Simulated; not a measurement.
# Mg4Ge8, a composed functional: a self-consistent calculation at fixed positions

Program: an electronic-structure code (development build), plane waves with its own PAW datasets. The cell is a known structure type with other elements put in, then strained and with its atoms displaced. It was generated, and needn't be a real material.

## Input

Lengths are in Å, energies in eV and positions fractional. Keys for the starting density, mixing and convergence are left out.

```yaml
crystal:
  lattice:
    - [6.033435, 0.03103, 0.005244]
    - [0.03103, 6.037814, 0.016018]
    - [0.005244, 0.016018, 5.993851]
  atoms:
    - { symbol: Mg, position: [0.970908, 0.994683, 0.033504] }
    - { symbol: Mg, position: [0.50543, 0.031283, 0.52205] }
    - { symbol: Mg, position: [0.469103, 0.508141, 0.962448] }
    - { symbol: Mg, position: [0.989075, 0.514504, 0.466179] }
    - { symbol: Ge, position: [0.405438, 0.421041, 0.367378] }
    - { symbol: Ge, position: [0.15937, 0.586414, 0.891408] }
    - { symbol: Ge, position: [0.874416, 0.161269, 0.623125] }
    - { symbol: Ge, position: [0.602094, 0.933428, 0.069613] }
    - { symbol: Ge, position: [0.62595, 0.663279, 0.58908] }
    - { symbol: Ge, position: [0.923514, 0.409608, 0.093674] }
    - { symbol: Ge, position: [0.092152, 0.871639, 0.378434] }
    - { symbol: Ge, position: [0.384119, 0.085157, 0.878681] }
kpoints:
  mp_grid: { grid: [3, 3, 3], shift: [0.5, 0.5, 0.5] }
magnetization:
  spin_polarized: false
scf:
  occupations: { method: methfessel_paxton, width: 0.0945 }
  lower_state_search: "off"
hamiltonian:
  pseudopotentials: { kind: paw }
  xc: { exchange: r2scan, correlation: pbe }
basis:
  ecutwfc: 500
```

## Result

- Free energy: -42110.0529 eV per cell, -3509.1711 eV per atom (its zero depends on the PAW datasets)
- Energy extrapolated to zero smearing: -42110.0532 eV per cell
- Valence electrons: 152
- k-points at the start of the run: 14
- Spin: not polarised

Electrons near each atom are the smooth valence density's integral over a sphere (radii in Å: Mg 1.40, Ge 1.40). The spheres may overlap, only waves up to 11 Å⁻¹ are summed, and the values aren't ionic charges.

| Atom | Electrons |
|---|---|
| Mg 1 | 9.45 |
| Mg 2 | 9.44 |
| Mg 3 | 9.71 |
| Mg 4 | 9.57 |
| Ge 5 | 12.97 |
| Ge 6 | 13.37 |
| Ge 7 | 12.92 |
| Ge 8 | 13.48 |
| Ge 9 | 13.05 |
| Ge 10 | 13.19 |
| Ge 11 | 12.97 |
| Ge 12 | 13.55 |

Long-wave Fourier components of the smooth valence density, as its integral over the cell times exp(-iG·r), in electrons:

| h k l | d, Å | Re | Im |
|---|---|---|---|
| 0 1 0 | 6.037 | -1.40 | 1.43 |
| 1 0 0 | 6.033 | -1.38 | -0.87 |
| 0 0 1 | 5.994 | 3.31 | 1.34 |
| 1 1 0 | 4.290 | -3.75 | 5.94 |
| 0 1 1 | 4.265 | 5.26 | 1.16 |
| 1 0 1 | 4.256 | -1.62 | -15.6 |
| 1 0 -1 | 4.248 | 0.47 | 1.28 |
| 1 -1 0 | 4.246 | -8.82 | 9.41 |
| 0 1 -1 | 4.242 | 0.36 | -6.46 |
| 1 1 1 | 3.497 | -1.67 | 0.17 |
| 1 1 -1 | 3.480 | -13.9 | 8.53 |
| 1 -1 -1 | 3.469 | -2.37 | 13.0 |
| 1 -1 1 | 3.461 | -15.7 | 3.33 |
| 0 2 0 | 3.019 | 43.6 | -4.93 |

This state isn't known to be the ground state.
